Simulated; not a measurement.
# Fe4C4O12, PBE +U: a self-consistent calculation at fixed positions

Program: an electronic-structure code (development build), plane waves with its own PAW datasets. The cell matches entry 9014761 of the Crystallography Open Database, at 1.016 times its volume per atom.

## Input

Lengths are in Å, energies in eV and positions fractional. Keys for the starting density, mixing and convergence are left out.

```yaml
crystal:
  lattice:
    - [2.30555861, -1.33112208, 9.55531653]
    - [-2.30555861, 1.33111203, 4.77765827]
    - [2.30555861, 3.99334613, 0.0]
  atoms:
    - { symbol: Fe, position: [0.0, 0.0, 0.0] }
    - { symbol: Fe, position: [0.5, 0.0, 0.5] }
    - { symbol: Fe, position: [0.0, 0.5, 0.5] }
    - { symbol: Fe, position: [0.5, 0.5, 0.0] }
    - { symbol: C, position: [0.25, 0.25, 0.0] }
    - { symbol: C, position: [0.75, 0.25, 0.5] }
    - { symbol: C, position: [0.25, 0.75, 0.5] }
    - { symbol: C, position: [0.75, 0.75, 0.0] }
    - { symbol: O, position: [0.38895, 0.9721, 0.13895] }
    - { symbol: O, position: [0.88895, 0.9721, 0.63895] }
    - { symbol: O, position: [0.11105, 0.5279, 0.13895] }
    - { symbol: O, position: [0.61105, 0.5279, 0.63895] }
    - { symbol: O, position: [0.25, 0.25, 0.7221] }
    - { symbol: O, position: [0.75, 0.25, 0.2221] }
    - { symbol: O, position: [0.11105, 0.0279, 0.36105] }
    - { symbol: O, position: [0.61105, 0.0279, 0.86105] }
    - { symbol: O, position: [0.38895, 0.4721, 0.36105] }
    - { symbol: O, position: [0.88895, 0.4721, 0.86105] }
    - { symbol: O, position: [0.25, 0.75, 0.7779] }
    - { symbol: O, position: [0.75, 0.75, 0.2779] }
kpoints:
  mp_grid: { grid: [3, 5, 4], shift: [0.0, 0.5, 0.5] }
magnetization:
  spin_polarized: true
scf:
  occupations: { method: fermi_dirac }
hamiltonian:
  pseudopotentials: { kind: paw }
  xc: pbe
  hubbard:
    projectors: all-electron-ortho-atomic
    sites: [{ species: Fe, l: d, u_eff: 1.25 }]
basis:
  ecutwfc: 420
```

## Result

- Free energy: -25726.5450 eV per cell, -1286.3273 eV per atom (its zero depends on the PAW datasets)
- Energy extrapolated to zero smearing: -25726.5413 eV per cell
- Valence electrons: 152
- k-points at the start of the run: 30 (the crystal's symmetry wasn't imposed)
- Spin: collinear
- Total spin moment of the cell: about 0.0 μB

Electrons near each atom are the smooth valence density's integral over a sphere (radii in Å: Fe 1.40, C 1.06, O 0.95). The spheres may overlap, only waves up to 11 Å⁻¹ are summed, and the values aren't ionic charges. The spin moments are the program's own, from other spheres that don't overlap.

| Atom | Electrons | Spin moment, μB |
|---|---|---|
| Fe 1 | 15.68 | -3.32 |
| Fe 2 | 15.68 | -3.32 |
| Fe 3 | 15.68 | 3.32 |
| Fe 4 | 15.68 | 3.32 |
| C 5 | 6.03 | 0.00 |
| C 6 | 6.03 | 0.00 |
| C 7 | 6.03 | 0.00 |
| C 8 | 6.03 | 0.00 |
| O 9 | 6.03 | 0.00 |
| O 10 | 6.03 | 0.00 |
| O 11 | 6.03 | 0.00 |
| O 12 | 6.03 | 0.00 |
| O 13 | 6.03 | 0.00 |
| O 14 | 6.03 | 0.00 |
| O 15 | 6.03 | 0.00 |
| O 16 | 6.03 | 0.00 |
| O 17 | 6.03 | 0.00 |
| O 18 | 6.03 | 0.00 |
| O 19 | 6.03 | 0.00 |
| O 20 | 6.03 | 0.00 |

Long-wave Fourier components of the smooth valence density, as its integral over the cell times exp(-iG·r), in electrons:

| h k l | d, Å | Re | Im |
|---|---|---|---|
| 1 0 -1 | 3.847 | 0.06 | 0.00 |
| 1 0 1 | 3.847 | -0.06 | 0.00 |
| 1 1 -1 | 3.488 | 26.9 | 0.00 |
| 2 0 0 | 3.488 | 26.8 | 0.00 |
| 1 1 1 | 3.488 | 26.9 | 0.00 |
| 3 1 -1 | 2.667 | 60.0 | 0.00 |
| 2 2 0 | 2.667 | 60.1 | 0.00 |
| 3 1 1 | 2.667 | 60.0 | 0.00 |
| 4 2 0 | 2.389 | -11.4 | 0.00 |
| 3 2 -1 | 2.329 | 0.36 | 0.00 |
| 3 2 1 | 2.329 | -0.36 | 0.00 |
| 1 -1 -1 | 2.306 | 25.0 | 0.00 |
| 0 0 2 | 2.306 | 25.2 | 0.00 |
| 1 -1 1 | 2.306 | 25.0 | 0.00 |

This state isn't known to be the ground state.
